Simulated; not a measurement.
# B2O6Ti2, a composed functional: a self-consistent calculation at fixed positions

Program: an electronic-structure code (development build), plane waves with its own PAW datasets. The cell is a known structure type with other elements put in, then strained and with its atoms displaced. It was generated, and needn't be a real material.

## Input

Lengths are in Å, energies in eV and positions fractional. Keys for the starting density, mixing and convergence are left out.

```yaml
crystal:
  lattice:
    - [2.246444, 3.965792, -0.022921]
    - [-2.449918, 4.083267, -0.089794]
    - [0.137626, -2.750947, 4.809078]
  atoms:
    - { symbol: B, position: [0.245291, 0.255105, 0.748887] }
    - { symbol: B, position: [0.739863, 0.749338, 0.255591] }
    - { symbol: O, position: [0.959061, 0.252316, 0.74795] }
    - { symbol: O, position: [0.53945, 0.958909, 0.747983] }
    - { symbol: O, position: [0.239223, 0.54686, 0.734912] }
    - { symbol: O, position: [0.049305, 0.74693, 0.239825] }
    - { symbol: O, position: [0.460666, 0.063468, 0.258722] }
    - { symbol: O, position: [0.735445, 0.490325, 0.259858] }
    - { symbol: Ti, position: [0.005686, 0.991702, 0.004942] }
    - { symbol: Ti, position: [0.481063, 0.50476, 0.499201] }
kpoints:
  mp_grid: { grid: [5, 5, 4], shift: [0.0, 0.0, 0.0] }
magnetization:
  spin_polarized: false
scf:
  occupations: { method: fermi_dirac }
  lower_state_search: "off"
hamiltonian:
  pseudopotentials: { kind: paw }
  xc: { exchange: { rpbe: 0.32, rpw86: 0.68 }, correlation: pbesol }
basis:
  ecutwfc: 420
```

## Result

- Free energy: -8805.0697 eV per cell, -880.5070 eV per atom (its zero depends on the PAW datasets)
- Energy extrapolated to zero smearing: -8804.9227 eV per cell
- Valence electrons: 66
- k-points at the start of the run: 51
- Spin: not polarised

Electrons near each atom are the smooth valence density's integral over a sphere (radii in Å: B 1.15, O 0.95, Ti 1.40). The spheres may overlap, only waves up to 11 Å⁻¹ are summed, and the values aren't ionic charges.

| Atom | Electrons |
|---|---|
| B 1 | 5.45 |
| B 2 | 5.54 |
| O 3 | 5.98 |
| O 4 | 5.94 |
| O 5 | 5.95 |
| O 6 | 5.90 |
| O 7 | 5.95 |
| O 8 | 6.04 |
| Ti 9 | 11.33 |
| Ti 10 | 11.62 |

Long-wave Fourier components of the smooth valence density, as its integral over the cell times exp(-iG·r), in electrons:

| h k l | d, Å | Re | Im |
|---|---|---|---|
| 0 0 1 | 4.769 | -1.02 | -0.32 |
| 0 1 0 | 3.938 | -0.57 | 1.21 |
| 1 1 -1 | 3.897 | -0.22 | -0.19 |
| 1 0 0 | 3.832 | -0.19 | -1.57 |
| 0 1 -1 | 3.646 | 8.81 | 0.25 |
| 1 1 0 | 3.464 | 7.80 | 1.27 |
| 1 0 -1 | 3.454 | 9.06 | -0.06 |
| 1 1 -2 | 2.709 | 18.2 | 1.45 |
| 1 0 1 | 2.670 | 19.5 | 1.27 |
| 0 1 1 | 2.657 | 19.6 | 0.66 |
| 0 1 -2 | 2.398 | -0.39 | 0.09 |
| 0 0 2 | 2.384 | -12.3 | -0.77 |
| 1 2 -1 | 2.378 | 1.71 | 2.67 |
| 1 -1 0 | 2.345 | 3.37 | -0.19 |

This state isn't known to be the ground state.
